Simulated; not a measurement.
# TlCl, PBE: a self-consistent calculation at fixed positions

Program: an electronic-structure code (development build), plane waves with its own PAW datasets. The cell is strained, with displaced atoms. It was generated, and needn't be a real material.

## Input

Lengths are in Å, energies in eV and positions fractional. Keys for the starting density, mixing and convergence are left out.

```yaml
crystal:
  lattice:
    - [3.804108, -0.008669, -0.002545]
    - [-0.008669, 3.933845, 0.004042]
    - [-0.002545, 0.004042, 3.850722]
  atoms:
    - { symbol: Tl, position: [0.983952, 0.920822, 0.033435] }
    - { symbol: Cl, position: [0.450789, 0.481062, 0.45154] }
kpoints:
  mp_grid: { grid: [5, 5, 5], shift: [0.5, 0.0, 0.0] }
magnetization:
  spin_polarized: false
scf:
  occupations: { method: fermi_dirac }
  lower_state_search: "off"
hamiltonian:
  pseudopotentials: { kind: paw }
  xc: pbe
basis:
  ecutwfc: 420
```

## Result

- Free energy: -12525.5764 eV per cell, -6262.7882 eV per atom (its zero depends on the PAW datasets)
- Energy extrapolated to zero smearing: -12525.5764 eV per cell
- Valence electrons: 20
- k-points at the start of the run: 63
- Spin: not polarised

Electrons near each atom are the smooth valence density's integral over a sphere (radii in Å: Tl 1.40, Cl 1.28). The spheres may overlap, only waves up to 11 Å⁻¹ are summed, and the values aren't ionic charges.

| Atom | Electrons |
|---|---|
| Tl 1 | 11.13 |
| Cl 2 | 6.17 |

Long-wave Fourier components of the smooth valence density, as its integral over the cell times exp(-iG·r), in electrons:

| h k l | d, Å | Re | Im |
|---|---|---|---|
| 0 1 0 | 3.934 | 2.91 | 3.57 |
| 0 0 1 | 3.851 | 3.92 | -3.18 |
| 1 0 0 | 3.804 | 4.03 | -0.55 |
| 0 1 1 | 2.755 | 8.86 | 3.06 |
| 0 1 -1 | 2.749 | 7.81 | 3.47 |
| 1 -1 0 | 2.741 | 8.78 | -1.81 |
| 1 1 0 | 2.728 | 7.91 | 4.76 |
| 1 0 -1 | 2.708 | 8.87 | 1.89 |
| 1 0 1 | 2.704 | 8.55 | 1.08 |
| 1 -1 -1 | 2.235 | 2.74 | -0.66 |
| 1 -1 1 | 2.230 | 2.20 | -3.57 |
| 1 1 1 | 2.227 | 2.93 | 0.51 |
| 1 1 -1 | 2.226 | 1.37 | 3.15 |
| 0 2 0 | 1.967 | 3.27 | 3.41 |

This state isn't known to be the ground state.
